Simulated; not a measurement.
# O3C2, r2SCAN: a self-consistent calculation at fixed positions

Program: an electronic-structure code (development build), plane waves with its own PAW datasets. The system is an isolated atom, molecule or cluster in a periodic box.

## Input

Lengths are in Å, energies in eV and positions fractional. Keys for the starting density, mixing and convergence are left out.

```yaml
crystal:
  lattice:
    - [12.651983, 0.0, 0.0]
    - [0.0, 13.620569, 0.0]
    - [0.0, 0.0, 11.077136]
  atoms:
    - { symbol: O, position: [0.504697115, 0.494451445, 0.498304302] }
    - { symbol: C, position: [0.434426984, 0.41783025, 0.461325286] }
    - { symbol: O, position: [0.380186563, 0.353150738, 0.434238033] }
    - { symbol: C, position: [0.559993783, 0.581897507, 0.541781616] }
    - { symbol: O, position: [0.619813437, 0.646849262, 0.565761967] }
kpoints:
  mp_grid: { grid: [1, 1, 1], shift: [0.0, 0.0, 0.0] }
magnetization:
  spin_polarized: false
scf:
  occupations: { method: fermi_dirac, width: 0.0167 }
  lower_state_search: "off"
hamiltonian:
  pseudopotentials: { kind: paw }
  xc: r2scan
basis:
  ecutwfc: 500
```

## Result

- Free energy: -2199.7081 eV per cell, -439.9416 eV per atom (its zero depends on the PAW datasets)
- Energy extrapolated to zero smearing: -2199.7081 eV per cell
- Valence electrons: 26
- k-points at the start of the run: 1
- Spin: not polarised

Electrons near each atom are the smooth valence density's integral over a sphere (radii in Å: O 0.95, C 1.06). The spheres may overlap, only waves up to 11 Å⁻¹ are summed, and the values aren't ionic charges.

| Atom | Electrons |
|---|---|
| O 1 | 5.84 |
| C 2 | 5.05 |
| O 3 | 5.97 |
| C 4 | 4.80 |
| O 5 | 5.89 |

Long-wave Fourier components of the smooth valence density, as its integral over the cell times exp(-iG·r), in electrons:

| h k l | d, Å | Re | Im |
|---|---|---|---|
| 0 1 0 | 13.621 | -19.7 | -0.18 |
| 1 0 0 | 12.652 | -21.5 | 0.10 |
| 0 0 1 | 11.077 | -23.9 | 0.02 |
| 1 1 0 | 9.270 | 9.04 | 0.06 |
| 1 -1 0 | 9.270 | 24.6 | -0.27 |
| 0 1 1 | 8.594 | 13.6 | 0.18 |
| 0 1 -1 | 8.594 | 22.9 | 0.20 |
| 1 0 1 | 8.334 | 16.0 | -0.11 |
| 1 0 -1 | 8.334 | 23.8 | -0.06 |
| 1 1 1 | 7.109 | -2.75 | -0.07 |
| 1 1 -1 | 7.109 | -14.6 | -0.09 |
| 1 -1 1 | 7.109 | -23.6 | 0.28 |
| 1 -1 -1 | 7.109 | -21.6 | 0.25 |
| 0 2 0 | 6.810 | 6.04 | 0.37 |

This state isn't known to be the ground state.
